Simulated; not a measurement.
# Hg2Gd2Cs2Se6, r2SCAN: a self-consistent calculation at fixed positions

Program: an electronic-structure code (development build), plane waves with its own PAW datasets. The cell is strained, with displaced atoms. It was generated, and needn't be a real material.

## Input

Lengths are in Å, energies in eV and positions fractional. Keys for the starting density, mixing and convergence are left out.

```yaml
crystal:
  lattice:
    - [4.325241, -0.114933, 0.00178]
    - [2.375916, -8.021951, 0.095305]
    - [-0.004625, 0.132182, -11.024336]
  atoms:
    - { symbol: Hg, position: [0.43256, 0.09478, 0.742765] }
    - { symbol: Hg, position: [0.548009, 0.911581, 0.256868] }
    - { symbol: Gd, position: [0.007842, 0.005857, 0.010072] }
    - { symbol: Gd, position: [0.0196, 0.996031, 0.494868] }
    - { symbol: Cs, position: [0.752378, 0.506801, 0.757926] }
    - { symbol: Cs, position: [0.252127, 0.496516, 0.24973] }
    - { symbol: Se, position: [0.348501, 0.260201, 0.95946] }
    - { symbol: Se, position: [0.617376, 0.75191, 0.458209] }
    - { symbol: Se, position: [0.653085, 0.755827, 0.050897] }
    - { symbol: Se, position: [0.374721, 0.23991, 0.544938] }
    - { symbol: Se, position: [0.044274, 0.884389, 0.75268] }
    - { symbol: Se, position: [0.928849, 0.110703, 0.244391] }
kpoints:
  mp_grid: { grid: [5, 3, 2], shift: [0.0, 0.0, 0.5] }
magnetization:
  spin_polarized: false
scf:
  occupations: { method: fermi_dirac, width: 0.1208 }
  lower_state_search: standard
hamiltonian:
  pseudopotentials: { kind: paw }
  xc: r2scan
basis:
  ecutwfc: 500
```

## Result

- Free energy: -90588.9104 eV per cell, -7549.0759 eV per atom (its zero depends on the PAW datasets)
- Energy extrapolated to zero smearing: -90588.6501 eV per cell
- Valence electrons: 190
- k-points at the start of the run: 15
- Spin: not polarised

Electrons near each atom are the smooth valence density's integral over a sphere (radii in Å: Hg 1.40, Gd 1.40, Cs 1.40, Se 1.40). The spheres may overlap, only waves up to 11 Å⁻¹ are summed, and the values aren't ionic charges.

| Atom | Electrons |
|---|---|
| Hg 1 | 18.65 |
| Hg 2 | 18.71 |
| Gd 3 | 15.74 |
| Gd 4 | 15.74 |
| Cs 5 | 6.68 |
| Cs 6 | 6.69 |
| Se 7 | 15.01 |
| Se 8 | 15.08 |
| Se 9 | 15.07 |
| Se 10 | 15.10 |
| Se 11 | 15.06 |
| Se 12 | 15.16 |

Long-wave Fourier components of the smooth valence density, as its integral over the cell times exp(-iG·r), in electrons:

| h k l | d, Å | Re | Im |
|---|---|---|---|
| 0 0 1 | 11.022 | -0.62 | -2.28 |
| 0 1 0 | 7.954 | 72.2 | -0.25 |
| 0 1 -1 | 6.524 | -18.6 | 0.90 |
| 0 1 1 | 6.378 | 13.4 | -3.73 |
| 0 0 2 | 5.511 | 2.81 | -2.95 |
| 0 1 -2 | 4.581 | -6.81 | 2.15 |
| 0 1 2 | 4.480 | -10.7 | -3.56 |
| 1 1 0 | 4.227 | -19.8 | -1.01 |
| 1 0 0 | 4.114 | -12.2 | -2.37 |
| 0 2 0 | 3.977 | -0.09 | 0.40 |
| 1 1 -1 | 3.955 | 14.6 | 4.23 |
| 1 1 1 | 3.938 | -15.1 | 0.04 |
| 1 0 1 | 3.863 | 26.4 | 2.34 |
| 1 0 -1 | 3.847 | -15.4 | 0.93 |

This state isn't known to be the ground state.
